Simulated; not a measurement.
# Sb4La2Au2, r2SCAN: a self-consistent calculation at fixed positions

Program: an electronic-structure code (development build), plane waves with its own PAW datasets. The cell is a known structure type with other elements put in, then strained and with its atoms displaced. It was generated, and needn't be a real material.

## Input

Lengths are in Å, energies in eV and positions fractional. Keys for the starting density, mixing and convergence are left out.

```yaml
crystal:
  lattice:
    - [4.516698, -0.003057, 0.00174]
    - [-0.003057, 4.531028, 0.009854]
    - [0.003739, 0.021178, 9.688079]
  atoms:
    - { symbol: Sb, position: [0.222062, 0.199861, 0.836354] }
    - { symbol: Sb, position: [0.687771, 0.673205, 0.177922] }
    - { symbol: La, position: [0.701907, 0.715179, 0.767113] }
    - { symbol: La, position: [0.210151, 0.267479, 0.232477] }
    - { symbol: Sb, position: [0.638821, 0.222962, 0.482461] }
    - { symbol: Sb, position: [0.310757, 0.744305, 0.470178] }
    - { symbol: Au, position: [0.744128, 0.186316, 0.953728] }
    - { symbol: Au, position: [0.246963, 0.685574, 0.979997] }
kpoints:
  mp_grid: { grid: [4, 4, 2], shift: [0.5, 0.0, 0.0] }
magnetization:
  spin_polarized: false
scf:
  occupations: { method: fermi_dirac }
  lower_state_search: "off"
hamiltonian:
  pseudopotentials: { kind: paw }
  xc: r2scan
basis:
  ecutwfc: 500
```

## Result

- Free energy: -64856.5866 eV per cell, -8107.0733 eV per atom (its zero depends on the PAW datasets)
- Energy extrapolated to zero smearing: -64856.5459 eV per cell
- Valence electrons: 120
- k-points at the start of the run: 16
- Spin: not polarised

Electrons near each atom are the smooth valence density's integral over a sphere (radii in Å: Sb 1.40, La 1.40, Au 1.40). The spheres may overlap, only waves up to 11 Å⁻¹ are summed, and the values aren't ionic charges.

| Atom | Electrons |
|---|---|
| Sb 1 | 13.52 |
| Sb 2 | 13.27 |
| La 3 | 8.31 |
| La 4 | 8.33 |
| Sb 5 | 13.26 |
| Sb 6 | 13.25 |
| Au 7 | 18.19 |
| Au 8 | 18.12 |

Long-wave Fourier components of the smooth valence density, as its integral over the cell times exp(-iG·r), in electrons:

| h k l | d, Å | Re | Im |
|---|---|---|---|
| 0 0 1 | 9.688 | 22.9 | 2.63 |
| 0 0 2 | 4.844 | 23.9 | 20.5 |
| 0 1 0 | 4.531 | -2.55 | -0.74 |
| 1 0 0 | 4.517 | -14.7 | -2.68 |
| 0 1 1 | 4.111 | 6.38 | 7.05 |
| 0 1 -1 | 4.097 | -11.3 | -8.37 |
| 1 0 1 | 4.095 | 13.5 | 3.59 |
| 1 0 -1 | 4.092 | 6.35 | -3.49 |
| 0 1 2 | 3.316 | 18.2 | 8.17 |
| 1 0 2 | 3.305 | 3.46 | -2.86 |
| 1 0 -2 | 3.302 | -18.9 | -4.75 |
| 0 1 -2 | 3.302 | -11.4 | -7.41 |
| 0 0 3 | 3.229 | -18.8 | 8.76 |
| 1 -1 0 | 3.201 | -12.7 | 7.96 |

This state isn't known to be the ground state.
